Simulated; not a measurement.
# O5TlBa2, a composed functional: a self-consistent calculation at fixed positions

Program: an electronic-structure code (development build), plane waves with its own PAW datasets. The cell is a crystal's, with a point defect. It was generated, and needn't be a real material.

## Input

Lengths are in Å, energies in eV and positions fractional. Keys for the starting density, mixing and convergence are left out.

```yaml
crystal:
  lattice:
    - [3.882471, -0.027002, -0.017818]
    - [-0.027002, 3.929345, -0.069179]
    - [-0.044151, -0.17142, 9.748512]
  atoms:
    - { symbol: O, position: [0.509538, 0.50618, 0.997149] }
    - { symbol: O, position: [0.501518, 0.009201, 0.497834] }
    - { symbol: O, position: [0.986576, 0.516693, 0.501191] }
    - { symbol: Tl, position: [0.998171, 0.000994, 0.994329] }
    - { symbol: O, position: [0.009474, 0.989609, 0.30124] }
    - { symbol: O, position: [0.992322, 0.020361, 0.702116] }
    - { symbol: Ba, position: [0.514586, 0.49872, 0.307363] }
    - { symbol: Ba, position: [0.503806, 0.498817, 0.690852] }
kpoints:
  mp_grid: { grid: [5, 5, 2], shift: [0.0, 0.0, 0.0] }
magnetization:
  spin_polarized: false
scf:
  occupations: { method: fermi_dirac, width: 0.1392 }
  lower_state_search: "off"
hamiltonian:
  pseudopotentials: { kind: paw }
  xc: { exchange: { pbe: 0.83, slater: 0.17 }, correlation: pbesol }
total_charge: 1
basis:
  ecutwfc: 420
```

## Result

- Free energy: -26061.4114 eV per cell, -3257.6764 eV per atom (its zero depends on the PAW datasets)
- Energy extrapolated to zero smearing: -26061.0817 eV per cell
- Valence electrons: 62
- k-points at the start of the run: 26
- Spin: not polarised

Electrons near each atom are the smooth valence density's integral over a sphere (radii in Å: O 0.95, Tl 1.40, Ba 1.40). The spheres may overlap, only waves up to 11 Å⁻¹ are summed, and the values aren't ionic charges.

| Atom | Electrons |
|---|---|
| O 1 | 5.30 |
| O 2 | 5.23 |
| O 3 | 5.24 |
| Tl 4 | 10.94 |
| O 5 | 5.29 |
| O 6 | 5.30 |
| Ba 7 | 7.36 |
| Ba 8 | 7.37 |

Long-wave Fourier components of the smooth valence density, as its integral over the cell times exp(-iG·r), in electrons:

| h k l | d, Å | Re | Im |
|---|---|---|---|
| 0 0 1 | 9.744 | -3.79 | 0.51 |
| 0 0 2 | 4.872 | 7.72 | 1.04 |
| 0 1 0 | 3.927 | 3.30 | -0.01 |
| 1 0 0 | 3.882 | 3.39 | 1.39 |
| 0 1 -1 | 3.688 | 2.77 | -0.10 |
| 1 0 -1 | 3.618 | 3.76 | -0.57 |
| 0 1 1 | 3.599 | 4.39 | 0.15 |
| 1 0 1 | 3.595 | 3.28 | 0.11 |
| 0 0 3 | 3.248 | 17.5 | 0.83 |
| 0 1 -2 | 3.112 | 1.29 | -0.15 |
| 1 0 -2 | 3.050 | 0.50 | 0.12 |
| 1 0 2 | 3.022 | 0.61 | 0.86 |
| 0 1 2 | 3.006 | 0.05 | 1.34 |
| 1 -1 0 | 2.780 | 16.6 | -1.12 |

This state isn't known to be the ground state.
